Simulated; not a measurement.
# TbGe2Co2, PBE: a self-consistent calculation at fixed positions

Program: an electronic-structure code (development build), plane waves with its own PAW datasets. The cell matches entry 1006161 of the Crystallography Open Database, at 0.976 times its volume per atom.

## Input

Lengths are in Å, energies in eV and positions fractional. Keys for the starting density, mixing and convergence are left out.

```yaml
crystal:
  lattice:
    - [0.0, 3.946538, 0.0]
    - [3.946538, 0.0, 0.0]
    - [1.973269, 1.973269, -5.010288]
  atoms:
    - { symbol: Tb, position: [0.0, 0.0, 0.0] }
    - { symbol: Ge, position: [0.3725, 0.3725, 0.255] }
    - { symbol: Ge, position: [0.6275, 0.6275, 0.745] }
    - { symbol: Co, position: [0.75, 0.25, 0.5] }
    - { symbol: Co, position: [0.25, 0.75, 0.5] }
kpoints:
  mp_grid: { grid: [5, 5, 4], shift: [0.0, 0.0, 0.0] }
magnetization:
  spin_polarized: false
scf:
  occupations: { method: fermi_dirac }
  lower_state_search: "off"
hamiltonian:
  pseudopotentials: { kind: paw }
  xc: pbe
basis:
  ecutwfc: 420
```

## Result

- Free energy: -28783.8624 eV per cell, -5756.7725 eV per atom (its zero depends on the PAW datasets)
- Energy extrapolated to zero smearing: -28783.4218 eV per cell
- Valence electrons: 81
- k-points at the start of the run: 33
- Spin: not polarised

Electrons near each atom are the smooth valence density's integral over a sphere (radii in Å: Tb 1.40, Ge 1.40, Co 1.39). The spheres may overlap, only waves up to 11 Å⁻¹ are summed, and the values aren't ionic charges.

| Atom | Electrons |
|---|---|
| Tb 1 | 16.97 |
| Ge 2 | 13.40 |
| Ge 3 | 13.40 |
| Co 4 | 16.94 |
| Co 5 | 16.94 |

Long-wave Fourier components of the smooth valence density, as its integral over the cell times exp(-iG·r), in electrons:

| h k l | d, Å | Re | Im |
|---|---|---|---|
| 0 0 1 | 5.010 | -15.6 | 0.00 |
| 0 1 0 | 3.672 | -1.58 | 0.00 |
| 0 1 1 | 3.672 | -1.58 | 0.00 |
| 1 0 0 | 3.672 | -1.58 | 0.00 |
| 1 0 1 | 3.672 | -1.58 | 0.00 |
| 1 1 1 | 2.791 | 5.20 | 0.00 |
| 1 -1 0 | 2.791 | 5.20 | 0.00 |
| 0 1 2 | 2.550 | 23.1 | 0.00 |
| 0 1 -1 | 2.550 | 23.1 | 0.00 |
| 1 0 2 | 2.550 | 23.1 | 0.00 |
| 1 0 -1 | 2.550 | 23.1 | 0.00 |
| 0 0 2 | 2.505 | 15.2 | 0.00 |
| 1 1 0 | 2.438 | 31.4 | 0.00 |
| 1 1 2 | 2.438 | 31.4 | 0.00 |

This state isn't known to be the ground state.
